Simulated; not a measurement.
# NbF4ZrO2, a composed functional: a self-consistent calculation at fixed positions

Program: an electronic-structure code (development build), plane waves with its own PAW datasets. The cell is a stack of two films. It was generated, and needn't be a real material.

## Input

Lengths are in Å, energies in eV and positions fractional. Keys for the starting density, mixing and convergence are left out.

```yaml
crystal:
  lattice:
    - [3.906009, -0.011115, -0.005262]
    - [1.964087, -3.914607, -0.00652]
    - [-0.010189, 0.007552, 7.547612]
  atoms:
    - { symbol: Nb, position: [0.494893, 0.620766, 0.387448], spin: 1.0 }
    - { symbol: F, position: [0.022889, 0.618689, 0.383107], spin: 0.0 }
    - { symbol: F, position: [0.61457, 0.440043, 0.083258], spin: 0.0 }
    - { symbol: F, position: [0.622265, 0.288882, 0.539536], spin: 0.0 }
    - { symbol: F, position: [0.316784, 0.968889, 0.247497], spin: 0.0 }
    - { symbol: Zr, position: [0.782919, 0.55988, 0.809907], spin: 0.0 }
    - { symbol: O, position: [0.115085, 0.867434, 0.877388], spin: 0.0 }
    - { symbol: O, position: [0.442766, 0.216624, 0.753312], spin: 0.0 }
kpoints:
  mp_grid: { grid: [5, 5, 3], shift: [0.5, 0.5, 0.5] }
magnetization:
  spin_polarized: true
scf:
  occupations: { method: fermi_dirac }
hamiltonian:
  pseudopotentials: { kind: paw }
  xc: { exchange: r2scan, correlation: pbesol }
basis:
  ecutwfc: 500
```

## Result

- Free energy: -13156.8019 eV per cell, -1644.6002 eV per atom (its zero depends on the PAW datasets)
- Energy extrapolated to zero smearing: -13156.7714 eV per cell
- Valence electrons: 65
- k-points at the start of the run: 38
- Spin: collinear
- Total spin moment of the cell: about 1.0 μB

Electrons near each atom are the smooth valence density's integral over a sphere (radii in Å: Nb 1.40, F 0.96, Zr 1.40, O 0.95). The spheres may overlap, only waves up to 11 Å⁻¹ are summed, and the values aren't ionic charges. The spin moments are the program's own, from other spheres that don't overlap.

| Atom | Electrons | Spin moment, μB |
|---|---|---|
| Nb 1 | 12.76 | 0.44 |
| F 2 | 6.90 | 0.05 |
| F 3 | 6.70 | 0.03 |
| F 4 | 6.92 | -0.06 |
| F 5 | 6.88 | -0.01 |
| Zr 6 | 9.46 | 0.11 |
| O 7 | 5.54 | -0.11 |
| O 8 | 5.51 | -0.58 |

Long-wave Fourier components of the smooth valence density, as its integral over the cell times exp(-iG·r), in electrons:

| h k l | d, Å | Re | Im |
|---|---|---|---|
| 0 0 1 | 7.548 | -5.87 | -0.94 |
| 0 1 0 | 3.909 | -13.9 | 4.55 |
| 0 0 2 | 3.774 | -5.92 | 15.8 |
| 1 1 0 | 3.502 | 10.0 | -6.14 |
| 1 0 0 | 3.486 | -12.4 | 2.91 |
| 0 1 -1 | 3.474 | -3.14 | -0.80 |
| 0 1 1 | 3.468 | 11.5 | 0.76 |
| 1 1 -1 | 3.181 | 7.61 | -1.91 |
| 1 1 1 | 3.173 | -6.06 | -9.22 |
| 1 0 -1 | 3.167 | 10.9 | -3.42 |
| 1 0 1 | 3.163 | -2.22 | 3.65 |
| 0 1 -2 | 2.718 | 8.90 | 1.38 |
| 0 1 2 | 2.712 | -22.7 | -6.47 |
| 1 1 -2 | 2.571 | 10.3 | 8.59 |

This state isn't known to be the ground state.
